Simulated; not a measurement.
# Eu3Ge4Cu4, a composed functional: a self-consistent calculation at fixed positions

Program: an electronic-structure code (development build), plane waves with its own PAW datasets. The cell is a known structure type with other elements put in, then strained and with its atoms displaced. It was generated, and needn't be a real material.

## Input

Lengths are in Å, energies in eV and positions fractional. Keys for the starting density, mixing and convergence are left out.

```yaml
crystal:
  lattice:
    - [-0.031501, -0.005396, 4.405128]
    - [0.049246, -6.726958, 0.008529]
    - [6.895493, 3.314473, -2.259106]
  atoms:
    - { symbol: Eu, position: [0.082351, 0.154607, 0.278919] }
    - { symbol: Eu, position: [0.89619, 0.847117, 0.706737] }
    - { symbol: Eu, position: [0.007513, 0.488448, 0.014231] }
    - { symbol: Ge, position: [0.23485, 0.719566, 0.459789] }
    - { symbol: Ge, position: [0.778661, 0.273313, 0.590116] }
    - { symbol: Cu, position: [0.336174, 0.148219, 0.63811] }
    - { symbol: Cu, position: [0.668541, 0.883394, 0.348505] }
    - { symbol: Cu, position: [0.307644, 0.506423, 0.650338] }
    - { symbol: Cu, position: [0.67424, 0.491574, 0.333561] }
    - { symbol: Ge, position: [0.501342, 0.803197, 0.990639] }
    - { symbol: Ge, position: [0.499251, 0.212993, 0.976209] }
kpoints:
  mp_grid: { grid: [4, 3, 3], shift: [0.5, 0.0, 0.5] }
magnetization:
  spin_polarized: false
scf:
  occupations: { method: fermi_dirac }
  lower_state_search: standard
hamiltonian:
  pseudopotentials: { kind: paw }
  xc: { exchange: r2scan, correlation: pbesol }
basis:
  ecutwfc: 500
```

## Result

- Free energy: -70134.0091 eV per cell, -6375.8190 eV per atom (its zero depends on the PAW datasets)
- Energy extrapolated to zero smearing: -70133.8989 eV per cell
- Valence electrons: 183
- k-points at the start of the run: 18
- Spin: not polarised

Electrons near each atom are the smooth valence density's integral over a sphere (radii in Å: Eu 1.40, Ge 1.40, Cu 1.40). The spheres may overlap, only waves up to 11 Å⁻¹ are summed, and the values aren't ionic charges.

| Atom | Electrons |
|---|---|
| Eu 1 | 14.72 |
| Eu 2 | 14.77 |
| Eu 3 | 14.75 |
| Ge 4 | 13.22 |
| Ge 5 | 13.22 |
| Cu 6 | 18.85 |
| Cu 7 | 18.63 |
| Cu 8 | 18.77 |
| Cu 9 | 18.62 |
| Ge 10 | 13.01 |
| Ge 11 | 13.14 |

Long-wave Fourier components of the smooth valence density, as its integral over the cell times exp(-iG·r), in electrons:

| h k l | d, Å | Re | Im |
|---|---|---|---|
| 0 0 1 | 6.903 | -31.1 | 2.85 |
| 0 1 0 | 6.083 | -6.81 | -4.17 |
| 0 1 -1 | 6.012 | -9.17 | -1.23 |
| 1 0 -1 | 4.214 | -26.1 | 4.39 |
| 1 0 0 | 4.179 | -17.1 | 0.23 |
| 0 1 1 | 3.825 | 7.59 | -1.31 |
| 0 1 -2 | 3.772 | 14.4 | -1.97 |
| 1 1 -1 | 3.689 | 13.7 | -5.01 |
| 1 -1 0 | 3.680 | 3.08 | 5.38 |
| 0 0 2 | 3.452 | 5.37 | -5.61 |
| 0 2 -1 | 3.363 | -6.95 | 15.2 |
| 1 -1 -1 | 3.276 | -20.8 | 0.85 |
| 1 1 -2 | 3.260 | -23.3 | 2.90 |
| 1 1 0 | 3.248 | -12.0 | 3.94 |

This state isn't known to be the ground state.
